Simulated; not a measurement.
# HgY, a composed functional: a self-consistent calculation at fixed positions

Program: an electronic-structure code (development build), plane waves with its own PAW datasets. The cell matches entry 1523310 of the Crystallography Open Database, at 1.042 times its volume per atom.

## Input

Lengths are in Å, energies in eV and positions fractional. Keys for the starting density, mixing and convergence are left out.

```yaml
crystal:
  lattice:
    - [3.732855, 0.0, 0.0]
    - [0.0, 3.732855, 0.0]
    - [0.0, 0.0, 3.732855]
  atoms:
    - { symbol: Hg, position: [0.0, 0.0, 0.0] }
    - { symbol: "Y", position: [0.5, 0.5, 0.5] }
kpoints:
  mp_grid: { grid: [3, 3, 3], shift: [0, 0, 0] }
magnetization:
  spin_polarized: false
scf:
  occupations: { method: gaussian, width: 0.0601 }
hamiltonian:
  pseudopotentials: { kind: paw }
  xc:
    exchange: hjs_pbesol
    correlation: pbesol
    exx: { coeff: 0.187, omega: 0.227 }
basis:
  ecutwfc: 420
```

## Result

The hybrid ran on the mesh above. Its free energy and density were then corrected to a 5×5×5 mesh, by adding the change that a PBEsol run showed between the two meshes.

- Free energy: -17507.6451 eV per cell, -8753.8225 eV per atom (its zero depends on the PAW datasets)
- Valence electrons: 31
- k-points at the start of the run: 4
- Spin: not polarised

Electrons near each atom are the smooth valence density's integral over a sphere (radii in Å: Hg 1.40, Y 1.40). The spheres may overlap, only waves up to 11 Å⁻¹ are summed, and the values aren't ionic charges.

| Atom | Electrons |
|---|---|
| Hg 1 | 18.68 |
| Y 2 | 8.73 |

Long-wave Fourier components of the smooth valence density, as its integral over the cell times exp(-iG·r), in electrons:

| h k l | d, Å | Re | Im |
|---|---|---|---|
| 0 0 1 | 3.733 | 8.20 | 0.00 |
| 0 1 0 | 3.733 | 8.20 | 0.00 |
| 1 0 0 | 3.733 | 8.20 | 0.00 |
| 0 1 1 | 2.639 | 15.4 | 0.00 |
| 0 1 -1 | 2.639 | 15.4 | 0.00 |
| 1 0 1 | 2.639 | 15.4 | 0.00 |
| 1 0 -1 | 2.639 | 15.4 | 0.00 |
| 1 1 0 | 2.639 | 15.4 | 0.00 |
| 1 -1 0 | 2.639 | 15.4 | 0.00 |
| 1 1 1 | 2.155 | 5.22 | 0.00 |
| 1 1 -1 | 2.155 | 5.22 | 0.00 |
| 1 -1 1 | 2.155 | 5.22 | 0.00 |
| 1 -1 -1 | 2.155 | 5.22 | 0.00 |
| 0 0 2 | 1.866 | 9.30 | 0.00 |

This state isn't known to be the ground state.
